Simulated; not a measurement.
# Cu3RhCd4Br4Se4, PBE: a self-consistent calculation at fixed positions

Program: an electronic-structure code (development build), plane waves with its own PAW datasets. The cell is a crystal's, with a point defect. It was generated, and needn't be a real material.

## Input

Lengths are in Å, energies in eV and positions fractional. Keys for the starting density, mixing and convergence are left out.

```yaml
crystal:
  lattice:
    - [8.954122, 0.011001, 0.044593]
    - [4.465841, -9.093269, 0.056645]
    - [-0.022832, 0.017244, -4.496132]
  atoms:
    - { symbol: Cu, position: [0.738834, 0.004117, 0.511958] }
    - { symbol: Rh, position: [0.258927, 0.001572, 0.499608] }
    - { symbol: Cu, position: [0.857865, 0.286155, 0.489356] }
    - { symbol: Cu, position: [0.142254, 0.709698, 0.49593] }
    - { symbol: Cd, position: [0.575807, 0.280541, 0.007531] }
    - { symbol: Cd, position: [0.419839, 0.724559, 0.004015] }
    - { symbol: Cd, position: [0.84873, 0.723422, 0.991407] }
    - { symbol: Cd, position: [0.150157, 0.276591, 0.006195] }
    - { symbol: Br, position: [0.746856, 0.498347, 0.000754] }
    - { symbol: Br, position: [0.249735, 0.503429, 0.010867] }
    - { symbol: Br, position: [0.497505, 0.003658, 0.997997] }
    - { symbol: Br, position: [0.998358, 0.99935, 0.000975] }
    - { symbol: Se, position: [0.605213, 0.262875, 0.500017] }
    - { symbol: Se, position: [0.381222, 0.744992, 0.502861] }
    - { symbol: Se, position: [0.865107, 0.738342, 0.495071] }
    - { symbol: Se, position: [0.140387, 0.2581, 0.496475] }
kpoints:
  mp_grid: { grid: [3, 2, 4], shift: [0.5, 0.0, 0.0] }
magnetization:
  spin_polarized: false
scf:
  occupations: { method: fermi_dirac }
  lower_state_search: "off"
hamiltonian:
  pseudopotentials: { kind: paw }
  xc: pbe
basis:
  ecutwfc: 420
```

## Result

- Free energy: -92303.7354 eV per cell, -5768.9835 eV per atom (its zero depends on the PAW datasets)
- Energy extrapolated to zero smearing: -92303.6425 eV per cell
- Valence electrons: 246
- k-points at the start of the run: 14
- Spin: not polarised

Electrons near each atom are the smooth valence density's integral over a sphere (radii in Å: Cu 1.40, Rh 1.40, Cd 1.40, Br 1.40, Se 1.40). The spheres may overlap, only waves up to 11 Å⁻¹ are summed, and the values aren't ionic charges.

| Atom | Electrons |
|---|---|
| Cu 1 | 18.33 |
| Rh 2 | 16.18 |
| Cu 3 | 18.35 |
| Cu 4 | 18.43 |
| Cd 5 | 19.02 |
| Cd 6 | 19.01 |
| Cd 7 | 19.01 |
| Cd 8 | 19.03 |
| Br 9 | 6.11 |
| Br 10 | 6.11 |
| Br 11 | 6.00 |
| Br 12 | 5.94 |
| Se 13 | 15.56 |
| Se 14 | 15.67 |
| Se 15 | 15.53 |
| Se 16 | 15.66 |

Long-wave Fourier components of the smooth valence density, as its integral over the cell times exp(-iG·r), in electrons:

| h k l | d, Å | Re | Im |
|---|---|---|---|
| 0 1 0 | 9.098 | 9.24 | -0.67 |
| 1 0 0 | 8.042 | 6.06 | 0.56 |
| 1 1 0 | 8.026 | 6.85 | 3.09 |
| 1 -1 0 | 5.028 | -16.6 | 1.10 |
| 1 2 0 | 5.016 | -16.4 | 1.68 |
| 0 2 0 | 4.549 | -94.7 | -0.49 |
| 0 0 1 | 4.496 | -32.6 | -2.05 |
| 2 1 0 | 4.477 | -88.6 | -1.04 |
| 0 1 -1 | 4.043 | -26.6 | -1.41 |
| 2 0 0 | 4.021 | -28.3 | 0.13 |
| 0 1 1 | 4.019 | -31.5 | 2.72 |
| 2 2 0 | 4.013 | -19.9 | 0.08 |
| 1 1 -1 | 3.943 | -22.0 | -2.73 |
| 1 0 -1 | 3.934 | -22.9 | -1.83 |

This state isn't known to be the ground state.
